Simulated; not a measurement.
# Ag2Au6Rb4, a composed functional: a self-consistent calculation at fixed positions

Program: an electronic-structure code (development build), plane waves with its own PAW datasets. The cell is a known structure type with other elements put in, then strained and with its atoms displaced. It was generated, and needn't be a real material.

## Input

Lengths are in Å, energies in eV and positions fractional. Keys for the starting density, mixing and convergence are left out.

```yaml
crystal:
  lattice:
    - [5.4954, 0.010769, -0.039786]
    - [0.012828, 6.586915, -0.022328]
    - [-0.063581, -0.029956, 9.040086]
  atoms:
    - { symbol: Ag, position: [0.261697, 0.46487, 0.561799] }
    - { symbol: Ag, position: [0.787002, 0.491151, 0.437682] }
    - { symbol: Au, position: [0.31703, 0.222931, 0.794194] }
    - { symbol: Au, position: [0.250133, 0.798568, 0.773982] }
    - { symbol: Au, position: [0.772622, 0.778072, 0.234058] }
    - { symbol: Au, position: [0.734797, 0.227266, 0.214877] }
    - { symbol: Au, position: [0.972896, 0.007671, 0.970898] }
    - { symbol: Au, position: [0.439068, 0.978188, 0.995072] }
    - { symbol: Rb, position: [0.285704, 0.032521, 0.345005] }
    - { symbol: Rb, position: [0.69104, 0.996155, 0.653871] }
    - { symbol: Rb, position: [0.254307, 0.518048, 0.144823] }
    - { symbol: Rb, position: [0.684524, 0.488221, 0.852543] }
kpoints:
  mp_grid: { grid: [4, 3, 2], shift: [0.0, 0.0, 0.0] }
magnetization:
  spin_polarized: false
scf:
  occupations: { method: fermi_dirac }
  lower_state_search: "off"
hamiltonian:
  pseudopotentials: { kind: paw }
  xc: { exchange: { rpbe: 0.13, rpw86: 0.87 }, correlation: pbesol }
basis:
  ecutwfc: 420
```

## Result

- Free energy: -107927.3845 eV per cell, -8993.9487 eV per atom (its zero depends on the PAW datasets)
- Energy extrapolated to zero smearing: -107927.3071 eV per cell
- Valence electrons: 188
- k-points at the start of the run: 14
- Spin: not polarised

Electrons near each atom are the smooth valence density's integral over a sphere (radii in Å: Ag 1.40, Au 1.40, Rb 1.40). The spheres may overlap, only waves up to 11 Å⁻¹ are summed, and the values aren't ionic charges.

| Atom | Electrons |
|---|---|
| Ag 1 | 18.01 |
| Ag 2 | 18.04 |
| Au 3 | 18.02 |
| Au 4 | 17.94 |
| Au 5 | 17.80 |
| Au 6 | 17.81 |
| Au 7 | 17.87 |
| Au 8 | 18.03 |
| Rb 9 | 7.50 |
| Rb 10 | 7.55 |
| Rb 11 | 7.49 |
| Rb 12 | 7.55 |

Long-wave Fourier components of the smooth valence density, as its integral over the cell times exp(-iG·r), in electrons:

| h k l | d, Å | Re | Im |
|---|---|---|---|
| 0 0 1 | 9.039 | 16.1 | 3.43 |
| 0 1 0 | 6.587 | 13.1 | -4.89 |
| 1 0 0 | 5.495 | -9.25 | -3.33 |
| 0 1 -1 | 5.340 | 47.6 | -3.46 |
| 0 1 1 | 5.307 | 49.8 | 8.47 |
| 1 0 -1 | 4.725 | -54.7 | 4.60 |
| 1 0 1 | 4.666 | 48.4 | -13.2 |
| 0 0 2 | 4.520 | -12.2 | 9.36 |
| 1 1 0 | 4.227 | -4.09 | 2.66 |
| 1 -1 0 | 4.212 | -2.27 | -11.9 |
| 1 1 -1 | 3.852 | 13.1 | -7.57 |
| 1 -1 -1 | 3.827 | -0.07 | -5.90 |
| 1 -1 1 | 3.808 | 2.41 | 0.74 |
| 1 1 1 | 3.807 | 7.30 | 0.44 |

This state isn't known to be the ground state.
